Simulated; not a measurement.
# Lu, r2SCANh: a self-consistent calculation at fixed positions

Program: an electronic-structure code (development build), plane waves with its own PAW datasets. The system is an isolated atom, molecule or cluster in a periodic box.

## Input

Lengths are in Å, energies in eV and positions fractional. Keys for the starting density, mixing and convergence are left out.

```yaml
crystal:
  lattice:
    - [8.758101, 0.0, 0.0]
    - [0.0, 8.385031, 0.0]
    - [0.0, 0.0, 9.039455]
  atoms:
    - { symbol: Lu, position: [0.5, 0.5, 0.5], spin: 1.0 }
kpoints:
  mp_grid: { grid: [1, 1, 1], shift: [0, 0, 0] }
magnetization:
  spin_polarized: true
scf:
  occupations: { method: fermi_dirac }
hamiltonian:
  pseudopotentials: { kind: paw }
  xc: r2scanh
basis:
  ecutwfc: 500
```

## Result

- Free energy: -14737.6959 eV per cell, -14737.6959 eV per atom (its zero depends on the PAW datasets)
- Energy extrapolated to zero smearing: -14737.6957 eV per cell
- Valence electrons: 25
- k-points at the start of the run: 1
- Spin: collinear
- Total spin moment of the cell: about 1.0 μB

Electrons near each atom are the smooth valence density's integral over a sphere (radii in Å: Lu 1.40). The spheres may overlap, only waves up to 11 Å⁻¹ are summed, and the values aren't ionic charges. The spin moments are the program's own, from other spheres that don't overlap.

| Atom | Electrons | Spin moment, μB |
|---|---|---|
| Lu 1 | 22.71 | 0.99 |

Long-wave Fourier components of the smooth valence density, as its integral over the cell times exp(-iG·r), in electrons:

| h k l | d, Å | Re | Im |
|---|---|---|---|
| 0 0 1 | 9.040 | -23.6 | 0.00 |
| 1 0 0 | 8.758 | -23.5 | 0.00 |
| 0 1 0 | 8.385 | -23.3 | 0.00 |
| 1 0 1 | 6.290 | 22.3 | 0.00 |
| 1 0 -1 | 6.290 | 22.3 | 0.00 |
| 0 1 1 | 6.147 | 22.2 | 0.00 |
| 0 1 -1 | 6.147 | 22.2 | 0.00 |
| 1 1 0 | 6.057 | 22.0 | 0.00 |
| 1 -1 0 | 6.057 | 22.0 | 0.00 |
| 1 1 1 | 5.032 | -21.1 | 0.00 |
| 1 1 -1 | 5.032 | -21.1 | 0.00 |
| 1 -1 1 | 5.032 | -21.1 | 0.00 |
| 1 -1 -1 | 5.032 | -21.1 | 0.00 |
| 0 0 2 | 4.520 | 20.7 | 0.00 |

This state isn't known to be the ground state.
